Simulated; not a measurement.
# AlAu2Sc, PBE: a self-consistent calculation at fixed positions

Program: an electronic-structure code (development build), plane waves with its own PAW datasets. The cell is a known structure type with other elements put in, then strained and with its atoms displaced. It was generated, and needn't be a real material.

## Input

Lengths are in Å, energies in eV and positions fractional. Keys for the starting density, mixing and convergence are left out.

```yaml
crystal:
  lattice:
    - [-0.041027, 3.307583, 3.271637]
    - [3.171117, 0.026405, 3.204206]
    - [3.268491, 3.337526, -0.07097]
  atoms:
    - { symbol: Al, position: [0.992689, 0.990678, 0.970755] }
    - { symbol: Au, position: [0.253727, 0.215069, 0.275241] }
    - { symbol: Au, position: [0.724185, 0.777253, 0.761368] }
    - { symbol: Sc, position: [0.48944, 0.493357, 0.537028] }
kpoints:
  mp_grid: { grid: [5, 5, 5], shift: [0.5, 0.0, 0.5] }
magnetization:
  spin_polarized: false
scf:
  occupations: { method: fermi_dirac }
  lower_state_search: "off"
hamiltonian:
  pseudopotentials: { kind: paw }
  xc: pbe
basis:
  ecutwfc: 420
```

## Result

- Free energy: -28974.5337 eV per cell, -7243.6334 eV per atom (its zero depends on the PAW datasets)
- Energy extrapolated to zero smearing: -28974.5008 eV per cell
- Valence electrons: 52
- k-points at the start of the run: 63
- Spin: not polarised

Electrons near each atom are the smooth valence density's integral over a sphere (radii in Å: Al 1.40, Au 1.40, Sc 1.40). The spheres may overlap, only waves up to 11 Å⁻¹ are summed, and the values aren't ionic charges.

| Atom | Electrons |
|---|---|
| Al 1 | 2.09 |
| Au 2 | 17.98 |
| Au 3 | 18.00 |
| Sc 4 | 9.70 |

Long-wave Fourier components of the smooth valence density, as the integral over the cell of the density times exp(-iG·r), in electrons:

| h k l | d, Å | Re | Im |
|---|---|---|---|
| 0 0 1 | 3.857 | -7.55 | 2.12 |
| 1 0 0 | 3.811 | -9.06 | -0.64 |
| 1 1 1 | 3.746 | -8.06 | 1.28 |
| 0 1 0 | 3.706 | -1.09 | -0.12 |
| 1 0 1 | 3.309 | -17.7 | 0.18 |
| 1 1 0 | 3.271 | -17.5 | -1.53 |
| 0 1 1 | 3.238 | -17.4 | 1.14 |
| 1 0 -1 | 2.352 | 22.3 | 4.73 |
| 1 1 2 | 2.334 | 22.1 | -4.13 |
| 0 1 -1 | 2.327 | 21.7 | 3.69 |
| 2 1 1 | 2.326 | 22.5 | 0.56 |
| 1 -1 0 | 2.295 | 21.3 | 0.87 |
| 1 2 1 | 2.254 | 21.0 | -0.35 |
| 1 0 2 | 2.007 | -1.38 | 1.16 |

This state isn't known to be the ground state.
